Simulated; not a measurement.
# Hg4ReC5Ni, revPBE: a self-consistent calculation at fixed positions

Program: an electronic-structure code (development build), plane waves with its own PAW datasets. The system is an isolated atom, molecule or cluster in a periodic box.

## Input

Lengths are in Å, energies in eV and positions fractional. Keys for the starting density, mixing and convergence are left out.

```yaml
crystal:
  lattice:
    - [14.569641, 0.0, 0.0]
    - [0.0, 14.560176, 0.0]
    - [0.0, 0.0, 14.449042]
  atoms:
    - { symbol: Hg, position: [0.430579798, 0.639455949, 0.431988381] }
    - { symbol: Hg, position: [0.639690189, 0.598320555, 0.545076713] }
    - { symbol: Re, position: [0.460514921, 0.4945104, 0.581226107] }
    - { symbol: C, position: [0.463098686, 0.611951887, 0.588712426] }
    - { symbol: C, position: [0.360309811, 0.498756783, 0.524381237] }
    - { symbol: C, position: [0.460059945, 0.374750986, 0.570855441] }
    - { symbol: C, position: [0.565308112, 0.486456364, 0.636682843] }
    - { symbol: C, position: [0.520683726, 0.500049187, 0.472963643] }
    - { symbol: Hg, position: [0.611245596, 0.360544051, 0.514868214] }
    - { symbol: Hg, position: [0.400053513, 0.40045346, 0.399659326] }
    - { symbol: Ni, position: [0.578357856, 0.50808923, 0.363317157] }
kpoints:
  mp_grid: { grid: [1, 1, 1], shift: [0.0, 0.0, 0.0] }
magnetization:
  spin_polarized: false
scf:
  occupations: { method: fermi_dirac, width: 0.0192 }
  lower_state_search: "off"
hamiltonian:
  pseudopotentials: { kind: paw }
  xc: revpbe
total_charge: 1
basis:
  ecutwfc: 420
```

## Result

- Free energy: -73240.3005 eV per cell, -6658.2091 eV per atom (its zero depends on the PAW datasets)
- Energy extrapolated to zero smearing: -73240.3005 eV per cell
- Valence electrons: 132
- k-points at the start of the run: 1
- Spin: not polarised

Electrons near each atom are the smooth valence density's integral over a sphere (radii in Å: Hg 1.40, Re 1.40, C 1.06, Ni 1.38). The spheres may overlap, only waves up to 11 Å⁻¹ are summed, and the values aren't ionic charges.

| Atom | Electrons |
|---|---|
| Hg 1 | 18.52 |
| Hg 2 | 18.51 |
| Re 3 | 16.48 |
| C 4 | 3.84 |
| C 5 | 3.94 |
| C 6 | 3.74 |
| C 7 | 3.79 |
| C 8 | 3.95 |
| Hg 9 | 18.51 |
| Hg 10 | 18.51 |
| Ni 11 | 17.40 |

Long-wave Fourier components of the smooth valence density, as its integral over the cell times exp(-iG·r), in electrons:

| h k l | d, Å | Re | Im |
|---|---|---|---|
| 1 0 0 | 14.570 | -108 | 9.68 |
| 0 1 0 | 14.560 | -106 | -0.33 |
| 0 0 1 | 14.449 | -112 | -11.7 |
| 1 1 0 | 10.299 | 86.7 | -7.83 |
| 1 -1 0 | 10.299 | 86.6 | -8.10 |
| 1 0 1 | 10.259 | 83.9 | 1.19 |
| 1 0 -1 | 10.259 | 98.1 | -19.6 |
| 0 1 1 | 10.256 | 87.8 | 9.42 |
| 0 1 -1 | 10.256 | 90.2 | -9.22 |
| 1 1 1 | 8.387 | -69.9 | -1.09 |
| 1 1 -1 | 8.387 | -76.9 | 14.9 |
| 1 -1 1 | 8.387 | -67.4 | -1.37 |
| 1 -1 -1 | 8.387 | -75.0 | 15.3 |
| 2 0 0 | 7.285 | 50.1 | -8.92 |

This state isn't known to be the ground state.
